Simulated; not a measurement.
# TmB2Ru2, r2SCAN: a self-consistent calculation at fixed positions

Program: an electronic-structure code (development build), plane waves with its own PAW datasets. The cell is a known structure type with other elements put in, at an estimated volume. It was generated, and needn't be a real material.

## Input

Lengths are in Å, energies in eV and positions fractional. Keys for the starting density, mixing and convergence are left out.

```yaml
crystal:
  lattice:
    - [0.0, 3.827448, 0.0]
    - [3.827448, 0.0, 0.0]
    - [1.913724, 1.913724, -4.374305]
  atoms:
    - { symbol: Tm, position: [0.0, 0.0, 0.0] }
    - { symbol: B, position: [0.375, 0.375, 0.25] }
    - { symbol: B, position: [0.625, 0.625, 0.75] }
    - { symbol: Ru, position: [0.75, 0.25, 0.5] }
    - { symbol: Ru, position: [0.25, 0.75, 0.5] }
kpoints:
  mp_grid: { grid: [5, 5, 4], shift: [0.5, 0.5, 0.0] }
magnetization:
  spin_polarized: false
scf:
  occupations: { method: fermi_dirac }
  lower_state_search: standard
hamiltonian:
  pseudopotentials: { kind: paw }
  xc: r2scan
basis:
  ecutwfc: 500
```

## Result

- Free energy: -25018.4184 eV per cell, -5003.6837 eV per atom (its zero depends on the PAW datasets)
- Energy extrapolated to zero smearing: -25018.2525 eV per cell
- Valence electrons: 61
- k-points at the start of the run: 33
- Spin: not polarised

Electrons near each atom are the smooth valence density's integral over a sphere (radii in Å: Tm 1.40, B 1.15, Ru 1.40). The spheres may overlap, only waves up to 11 Å⁻¹ are summed, and the values aren't ionic charges.

| Atom | Electrons |
|---|---|
| Tm 1 | 21.00 |
| B 2 | 2.96 |
| B 3 | 2.96 |
| Ru 4 | 15.64 |
| Ru 5 | 15.64 |

Long-wave Fourier components of the smooth valence density, as the integral over the cell of the density times exp(-iG·r), in electrons:

| h k l | d, Å | Re | Im |
|---|---|---|---|
| 0 0 1 | 4.374 | -6.25 | 0.00 |
| 0 1 0 | 3.507 | 14.7 | 0.00 |
| 1 0 0 | 3.507 | 14.7 | 0.00 |
| 0 1 1 | 3.507 | 14.7 | 0.00 |
| 1 0 1 | 3.507 | 14.7 | 0.00 |
| 1 1 1 | 2.706 | -0.40 | 0.00 |
| 1 -1 0 | 2.706 | -0.40 | 0.00 |
| 0 1 -1 | 2.320 | 14.4 | 0.00 |
| 1 0 -1 | 2.320 | 14.4 | 0.00 |
| 0 1 2 | 2.320 | 14.4 | 0.00 |
| 1 0 2 | 2.320 | 14.4 | 0.00 |
| 1 1 0 | 2.301 | 27.4 | 0.00 |
| 1 -1 1 | 2.301 | 27.4 | 0.00 |
| 1 -1 -1 | 2.301 | 27.4 | 0.00 |

This state isn't known to be the ground state. Spin polarisation was switched off, and a magnetic state may lie much lower.
